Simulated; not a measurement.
# Si8Pr4, PBE: a self-consistent calculation at fixed positions

Program: an electronic-structure code (development build), plane waves with its own PAW datasets. The cell matches entry 1534310 of the Crystallography Open Database, at 1.008 times its volume per atom.

## Input

Lengths are in Å, energies in eV and positions fractional. Keys for the starting density, mixing and convergence are left out.

```yaml
crystal:
  lattice:
    - [-2.07959048, 2.07959048, 6.85342379]
    - [4.15918096, -4.15918096, 13.70684758]
    - [2.07959048, 2.07959048, -6.85342379]
  atoms:
    - { symbol: Si, position: [0.4167, 0.20835, 0.0] }
    - { symbol: Si, position: [0.4167, 0.70835, 0.0] }
    - { symbol: Si, position: [0.1667, 0.33335, 0.5] }
    - { symbol: Si, position: [0.1667, 0.83335, 0.5] }
    - { symbol: Si, position: [0.3333, 0.41665, 0.5] }
    - { symbol: Si, position: [0.3333, 0.91665, 0.5] }
    - { symbol: Si, position: [0.5833, 0.29165, 0.0] }
    - { symbol: Si, position: [0.5833, 0.79165, 0.0] }
    - { symbol: Pr, position: [0.0, 0.0, 0.0], spin: 2.0 }
    - { symbol: Pr, position: [0.0, 0.5, 0.0], spin: -2.0 }
    - { symbol: Pr, position: [0.75, 0.125, 0.5], spin: 2.0 }
    - { symbol: Pr, position: [0.75, 0.625, 0.5], spin: -2.0 }
kpoints:
  mp_grid: { grid: [5, 3, 6], shift: [0.5, 0.5, 0.0] }
magnetization:
  spin_polarized: true
scf:
  occupations: { method: cold, width: 0.0389 }
hamiltonian:
  pseudopotentials: { kind: paw }
  xc: pbe
basis:
  ecutwfc: 420
```

## Result

- Free energy: -32832.3501 eV per cell, -2736.0292 eV per atom (its zero depends on the PAW datasets)
- Energy extrapolated to zero smearing: -32832.3530 eV per cell
- Valence electrons: 84
- k-points at the start of the run: 46
- Spin: collinear
- Total spin moment of the cell: about 0.0 μB

Electrons near each atom are the smooth valence density's integral over a sphere (radii in Å: Si 1.40, Pr 1.40). The spheres may overlap, only waves up to 11 Å⁻¹ are summed, and the values aren't ionic charges. The spin moments are the program's own, from other spheres that don't overlap.

| Atom | Electrons | Spin moment, μB |
|---|---|---|
| Si 1 | 3.64 | 0.00 |
| Si 2 | 3.64 | 0.00 |
| Si 3 | 3.64 | 0.00 |
| Si 4 | 3.64 | 0.00 |
| Si 5 | 3.64 | 0.00 |
| Si 6 | 3.64 | 0.00 |
| Si 7 | 3.64 | 0.00 |
| Si 8 | 3.64 | 0.00 |
| Pr 9 | 10.52 | 2.05 |
| Pr 10 | 10.52 | -2.05 |
| Pr 11 | 10.52 | 2.05 |
| Pr 12 | 10.52 | -2.05 |

Long-wave Fourier components of the smooth valence density, as its integral over the cell times exp(-iG·r), in electrons:

| h k l | d, Å | Re | Im |
|---|---|---|---|
| 0 2 0 | 3.980 | 8.87 | -8.87 |
| 0 2 -1 | 3.980 | 8.81 | 8.81 |
| 1 0 0 | 3.980 | 8.85 | 8.85 |
| 1 0 -1 | 3.980 | 8.83 | -8.83 |
| 2 4 -2 | 3.427 | 20.6 | 0.00 |
| 1 4 -2 | 3.076 | 11.5 | -11.5 |
| 1 4 -1 | 3.076 | 11.5 | 11.5 |
| 2 2 -2 | 3.076 | 11.5 | 11.5 |
| 2 2 -1 | 3.076 | 11.5 | -11.5 |
| 1 -2 0 | 2.941 | 0.00 | 0.05 |
| 0 4 -1 | 2.703 | 22.0 | 0.00 |
| 1 2 0 | 2.703 | 22.0 | 0.00 |
| 1 2 -2 | 2.703 | 22.0 | 0.00 |
| 2 0 -1 | 2.703 | 22.0 | 0.00 |

A later search on this cell and these settings reached a state 1.5 meV per atom lower, so the state above isn't the ground state. An open f shell has many self-consistent states, and a run often ends in a higher one.
